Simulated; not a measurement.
# Ti4C2SBr, PBE: a self-consistent calculation at fixed positions

Program: an electronic-structure code (development build), plane waves with its own PAW datasets. The cell is a crystal's, with a point defect. It was generated, and needn't be a real material.

## Input

Lengths are in Å, energies in eV and positions fractional. Keys for the starting density, mixing and convergence are left out.

```yaml
crystal:
  lattice:
    - [1.591557, 2.869583, -0.035674]
    - [-1.658469, 2.908215, -0.005205]
    - [-0.10631, -0.082349, 11.22652]
  atoms:
    - { symbol: Ti, position: [0.291881, 0.394628, 0.098831] }
    - { symbol: Ti, position: [0.706998, 0.638562, 0.598974] }
    - { symbol: Ti, position: [0.385294, 0.379862, 0.398068] }
    - { symbol: Ti, position: [0.747633, 0.651078, 0.915587] }
    - { symbol: C, position: [0.992882, 0.942057, 0.016577] }
    - { symbol: C, position: [0.967021, 0.008586, 0.49681] }
    - { symbol: S, position: [0.662003, 0.636115, 0.239812] }
    - { symbol: Br, position: [0.324383, 0.412948, 0.757106] }
kpoints:
  mp_grid: { grid: [6, 6, 2], shift: [0.5, 0.5, 0.5] }
magnetization:
  spin_polarized: false
scf:
  occupations: { method: fermi_dirac }
  lower_state_search: "off"
hamiltonian:
  pseudopotentials: { kind: paw }
  xc: pbe
basis:
  ecutwfc: 420
```

## Result

- Free energy: -14191.0237 eV per cell, -1773.8780 eV per atom (its zero depends on the PAW datasets)
- Energy extrapolated to zero smearing: -14190.9601 eV per cell
- Valence electrons: 69
- k-points at the start of the run: 36
- Spin: not polarised

Electrons near each atom are the smooth valence density's integral over a sphere (radii in Å: Ti 1.40, C 1.06, S 1.32, Br 1.40). The spheres may overlap, only waves up to 11 Å⁻¹ are summed, and the values aren't ionic charges.

| Atom | Electrons |
|---|---|
| Ti 1 | 11.74 |
| Ti 2 | 11.26 |
| Ti 3 | 11.29 |
| Ti 4 | 11.49 |
| C 5 | 4.09 |
| C 6 | 3.89 |
| S 7 | 5.61 |
| Br 8 | 6.49 |

Long-wave Fourier components of the smooth valence density, as its integral over the cell times exp(-iG·r), in electrons:

| h k l | d, Å | Re | Im |
|---|---|---|---|
| 0 0 1 | 11.224 | 1.35 | -0.68 |
| 0 0 2 | 5.612 | 11.5 | -1.38 |
| 0 0 3 | 3.741 | 1.44 | -0.81 |
| 1 1 0 | 2.888 | -8.24 | 5.05 |
| 0 1 0 | 2.861 | -18.7 | 3.22 |
| 1 1 -1 | 2.807 | -13.3 | 5.08 |
| 0 0 4 | 2.806 | -11.2 | 0.69 |
| 1 0 0 | 2.804 | -6.73 | 2.71 |
| 1 1 1 | 2.787 | 4.00 | -2.38 |
| 0 1 1 | 2.779 | -8.67 | 2.61 |
| 0 1 -1 | 2.766 | 7.43 | 1.16 |
| 1 0 -1 | 2.735 | 13.7 | -4.39 |
| 1 0 1 | 2.705 | -5.65 | 1.24 |
| 1 1 -2 | 2.583 | 2.63 | -0.47 |

This state isn't known to be the ground state.
